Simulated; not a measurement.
# Be3Ta, r2SCAN: a self-consistent calculation at fixed positions

Program: an electronic-structure code (development build), plane waves with its own PAW datasets. The cell is a known structure type with other elements put in, at an estimated volume. It was generated, and needn't be a real material.

## Input

Lengths are in Å, energies in eV and positions fractional. Keys for the starting density, mixing and convergence are left out.

```yaml
crystal:
  lattice:
    - [0.0, 3.431652, 0.0]
    - [3.431652, 0.0, 0.0]
    - [1.715826, 1.715826, -3.528057]
  atoms:
    - { symbol: Be, position: [0.75, 0.25, 0.5] }
    - { symbol: Be, position: [0.25, 0.75, 0.5] }
    - { symbol: Ta, position: [0.0, 0.0, 0.0] }
    - { symbol: Be, position: [0.5, 0.5, 0.0] }
kpoints:
  mp_grid: { grid: [6, 6, 5], shift: [0.0, 0.0, 0.5] }
magnetization:
  spin_polarized: false
scf:
  occupations: { method: fermi_dirac }
  lower_state_search: "off"
hamiltonian:
  pseudopotentials: { kind: paw }
  xc: r2scan
basis:
  ecutwfc: 500
```

## Result

- Free energy: -10223.1108 eV per cell, -2555.7777 eV per atom (its zero depends on the PAW datasets)
- Energy extrapolated to zero smearing: -10223.0782 eV per cell
- Valence electrons: 19
- k-points at the start of the run: 55
- Spin: not polarised

Electrons near each atom are the smooth valence density's integral over a sphere (radii in Å: Be 1.31, Ta 1.40). The spheres may overlap, only waves up to 11 Å⁻¹ are summed, and the values aren't ionic charges.

| Atom | Electrons |
|---|---|
| Be 1 | 2.34 |
| Be 2 | 2.34 |
| Ta 3 | 11.58 |
| Be 4 | 2.39 |

Long-wave Fourier components of the smooth valence density, as its integral over the cell times exp(-iG·r), in electrons:

| h k l | d, Å | Re | Im |
|---|---|---|---|
| 0 0 1 | 3.528 | 7.05 | 0.00 |
| 0 1 0 | 3.086 | 6.15 | 0.00 |
| 0 1 1 | 3.086 | 6.15 | 0.00 |
| 1 0 0 | 3.086 | 6.15 | 0.00 |
| 1 0 1 | 3.086 | 6.15 | 0.00 |
| 1 1 1 | 2.426 | 4.53 | 0.00 |
| 1 -1 0 | 2.426 | 4.53 | 0.00 |
| 1 1 0 | 1.999 | 3.55 | 0.00 |
| 1 1 2 | 1.999 | 3.56 | 0.00 |
| 1 -1 1 | 1.999 | 3.55 | 0.00 |
| 1 -1 -1 | 1.999 | 3.55 | 0.00 |
| 0 1 2 | 1.940 | 3.24 | 0.00 |
| 0 1 -1 | 1.940 | 3.23 | 0.00 |
| 1 0 2 | 1.940 | 3.24 | 0.00 |

This state isn't known to be the ground state.
